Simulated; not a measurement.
# Ba2Cs2, PBEsol: a self-consistent calculation at fixed positions

Program: an electronic-structure code (development build), plane waves with its own PAW datasets. The cell is a known structure type with other elements put in, at an estimated volume. It was generated, and needn't be a real material.

## Input

Lengths are in Å, energies in eV and positions fractional. Keys for the starting density, mixing and convergence are left out.

```yaml
crystal:
  lattice:
    - [4.675739, 2.835489, 0.0]
    - [4.675739, -2.835489, 0.0]
    - [1.324655, -2.835489, -9.491688]
  atoms:
    - { symbol: Ba, position: [0.25, 0.5, 0.75] }
    - { symbol: Ba, position: [0.75, 0.5, 0.25] }
    - { symbol: Cs, position: [0.0, 0.0, 0.0] }
    - { symbol: Cs, position: [0.5, 0.0, 0.5] }
kpoints:
  mp_grid: { grid: [4, 4, 2], shift: [0.5, 0.0, 0.0] }
magnetization:
  spin_polarized: false
scf:
  occupations: { method: fermi_dirac, width: 0.1063 }
  lower_state_search: "off"
hamiltonian:
  pseudopotentials: { kind: paw }
  xc: pbesol
basis:
  ecutwfc: 420
```

## Result

- Free energy: -22895.0773 eV per cell, -5723.7693 eV per atom (its zero depends on the PAW datasets)
- Energy extrapolated to zero smearing: -22894.9344 eV per cell
- Valence electrons: 38
- k-points at the start of the run: 16
- Spin: not polarised

Electrons near each atom are the smooth valence density's integral over a sphere (radii in Å: Ba 1.40, Cs 1.40). The spheres may overlap, only waves up to 11 Å⁻¹ are summed, and the values aren't ionic charges.

| Atom | Electrons |
|---|---|
| Ba 1 | 7.33 |
| Ba 2 | 7.33 |
| Cs 3 | 6.68 |
| Cs 4 | 6.68 |

Long-wave Fourier components of the smooth valence density, as its integral over the cell times exp(-iG·r), in electrons:

| h k l | d, Å | Re | Im |
|---|---|---|---|
| 0 0 2 | 4.746 | -1.12 | 0.00 |
| 0 1 0 | 4.608 | -1.07 | 0.00 |
| 1 0 -1 | 4.608 | -1.07 | 0.00 |
| 1 1 1 | 4.409 | -0.99 | 0.00 |
| 0 1 2 | 3.984 | 19.0 | 0.00 |
| 1 0 1 | 3.984 | 18.9 | 0.00 |
| 1 1 -1 | 3.952 | 18.8 | 0.00 |
| 0 1 -2 | 2.887 | 12.0 | 0.00 |
| 1 0 -3 | 2.887 | 12.0 | 0.00 |
| 1 -1 -1 | 2.836 | 11.5 | 0.00 |
| 1 1 3 | 2.799 | 11.2 | 0.00 |
| 1 2 1 | 2.731 | 10.6 | 0.00 |
| 2 1 0 | 2.731 | 10.6 | 0.00 |
| 1 1 -3 | 2.459 | -0.85 | 0.00 |

This state isn't known to be the ground state.
